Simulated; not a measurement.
# O4Cl2Cd2Bi2, r2SCAN: a self-consistent calculation at fixed positions

Program: an electronic-structure code (development build), plane waves with its own PAW datasets. The cell is strained, with displaced atoms. It was generated, and needn't be a real material.

## Input

Lengths are in Å, energies in eV and positions fractional. Keys for the starting density, mixing and convergence are left out.

```yaml
crystal:
  lattice:
    - [7.824271, -0.09096, 0.026528]
    - [-0.049625, 4.211865, -0.027213]
    - [-1.228045, -0.024511, 5.90235]
  atoms:
    - { symbol: O, position: [0.864592, 0.246961, 0.514627] }
    - { symbol: O, position: [0.1302, 0.761899, 0.493015] }
    - { symbol: O, position: [0.39772, 0.251177, 0.567197] }
    - { symbol: O, position: [0.604034, 0.74321, 0.45981] }
    - { symbol: Cl, position: [0.815956, 0.756169, 0.036885] }
    - { symbol: Cl, position: [0.172247, 0.234452, 0.956253] }
    - { symbol: Cd, position: [0.914197, 0.747748, 0.662302] }
    - { symbol: Cd, position: [0.09173, 0.25496, 0.334249] }
    - { symbol: Bi, position: [0.592087, 0.251016, 0.307803] }
    - { symbol: Bi, position: [0.405825, 0.736904, 0.698008] }
kpoints:
  mp_grid: { grid: [3, 4, 3], shift: [0.0, 0.0, 0.5] }
magnetization:
  spin_polarized: false
scf:
  occupations: { method: fermi_dirac }
  lower_state_search: "off"
hamiltonian:
  pseudopotentials: { kind: paw }
  xc: r2scan
basis:
  ecutwfc: 500
```

## Result

- Free energy: -45802.5790 eV per cell, -4580.2579 eV per atom (its zero depends on the PAW datasets)
- Energy extrapolated to zero smearing: -45802.5790 eV per cell
- Valence electrons: 108
- k-points at the start of the run: 19
- Spin: not polarised

Electrons near each atom are the smooth valence density's integral over a sphere (radii in Å: O 0.95, Cl 1.28, Cd 1.40, Bi 1.40). The spheres may overlap, only waves up to 11 Å⁻¹ are summed, and the values aren't ionic charges.

| Atom | Electrons |
|---|---|
| O 1 | 5.63 |
| O 2 | 5.64 |
| O 3 | 5.67 |
| O 4 | 5.65 |
| Cl 5 | 6.22 |
| Cl 6 | 6.23 |
| Cd 7 | 18.68 |
| Cd 8 | 18.61 |
| Bi 9 | 12.60 |
| Bi 10 | 12.65 |

Long-wave Fourier components of the smooth valence density, as its integral over the cell times exp(-iG·r), in electrons:

| h k l | d, Å | Re | Im |
|---|---|---|---|
| 1 0 0 | 7.664 | 13.7 | -0.33 |
| 0 0 1 | 5.906 | -36.9 | 1.41 |
| 1 0 -1 | 5.211 | -3.46 | 0.10 |
| 1 0 1 | 4.281 | -3.11 | -0.46 |
| 0 1 0 | 4.211 | -0.70 | -0.02 |
| 2 0 0 | 3.832 | 17.0 | -0.87 |
| 1 -1 0 | 3.731 | 13.3 | -0.27 |
| 1 1 0 | 3.651 | -11.3 | 0.26 |
| 2 0 -1 | 3.557 | 24.9 | -0.56 |
| 0 1 -1 | 3.450 | 36.7 | 0.15 |
| 0 1 1 | 3.408 | -34.6 | -0.48 |
| 1 -1 -1 | 3.285 | -4.66 | 0.29 |
| 1 1 -1 | 3.266 | 4.39 | -1.81 |
| 1 -1 1 | 3.038 | 11.6 | 1.12 |

This state isn't known to be the ground state.
